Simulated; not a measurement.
# NClYRu2Ge2, r2SCAN: a self-consistent calculation at fixed positions

Program: an electronic-structure code (development build), plane waves with its own PAW datasets. The cell is a stack of two films. It was generated, and needn't be a real material.

## Input

Lengths are in Å, energies in eV and positions fractional. Keys for the starting density, mixing and convergence are left out.

```yaml
crystal:
  lattice:
    - [4.056276, -0.113293, 0.025389]
    - [-0.135765, 4.850715, -0.159915]
    - [0.049604, -0.260718, 7.898354]
  atoms:
    - { symbol: "N", position: [0.257764, 0.668483, 0.191413] }
    - { symbol: Cl, position: [0.757169, 0.157418, 0.178242] }
    - { symbol: "Y", position: [0.249382, 0.119136, 0.4803] }
    - { symbol: Ru, position: [0.277896, 0.592771, 0.771973] }
    - { symbol: Ru, position: [0.776619, 0.099649, 0.759843] }
    - { symbol: Ge, position: [0.75159, 0.598579, 0.629026] }
    - { symbol: Ge, position: [0.25612, 0.097571, 0.894141] }
kpoints:
  mp_grid: { grid: [5, 4, 3], shift: [0.5, 0.5, 0.0] }
magnetization:
  spin_polarized: false
scf:
  occupations: { method: fermi_dirac, width: 0.0147 }
  lower_state_search: "off"
hamiltonian:
  pseudopotentials: { kind: paw }
  xc: r2scan
basis:
  ecutwfc: 500
```

## Result

- Free energy: -25711.0707 eV per cell, -3673.0101 eV per atom (its zero depends on the PAW datasets)
- Energy extrapolated to zero smearing: -25711.0663 eV per cell
- Valence electrons: 83
- k-points at the start of the run: 30
- Spin: not polarised

Electrons near each atom are the smooth valence density's integral over a sphere (radii in Å: N 1.02, Cl 1.28, Y 1.40, Ru 1.40, Ge 1.40). The spheres may overlap, only waves up to 11 Å⁻¹ are summed, and the values aren't ionic charges.

| Atom | Electrons |
|---|---|
| N 1 | 4.15 |
| Cl 2 | 6.09 |
| Y 3 | 8.62 |
| Ru 4 | 15.23 |
| Ru 5 | 15.38 |
| Ge 6 | 13.36 |
| Ge 7 | 13.26 |

Long-wave Fourier components of the smooth valence density, as its integral over the cell times exp(-iG·r), in electrons:

| h k l | d, Å | Re | Im |
|---|---|---|---|
| 0 0 1 | 7.885 | -0.67 | 35.6 |
| 0 1 0 | 4.837 | 6.10 | -6.30 |
| 0 1 -1 | 4.249 | 9.28 | -2.51 |
| 1 0 0 | 4.051 | -0.34 | -5.84 |
| 0 1 1 | 4.008 | 6.99 | -7.06 |
| 0 0 2 | 3.943 | -20.6 | -0.72 |
| 1 0 1 | 3.618 | -2.13 | -9.91 |
| 1 0 -1 | 3.589 | 1.03 | -9.42 |
| 1 -1 0 | 3.194 | 0.40 | 2.09 |
| 0 1 -2 | 3.159 | -4.84 | -20.2 |
| 1 1 0 | 3.025 | 4.64 | -2.14 |
| 1 -1 1 | 3.014 | -9.99 | 9.97 |
| 0 1 2 | 2.963 | 16.4 | 10.1 |
| 1 -1 -1 | 2.909 | -2.30 | 1.92 |

This state isn't known to be the ground state.
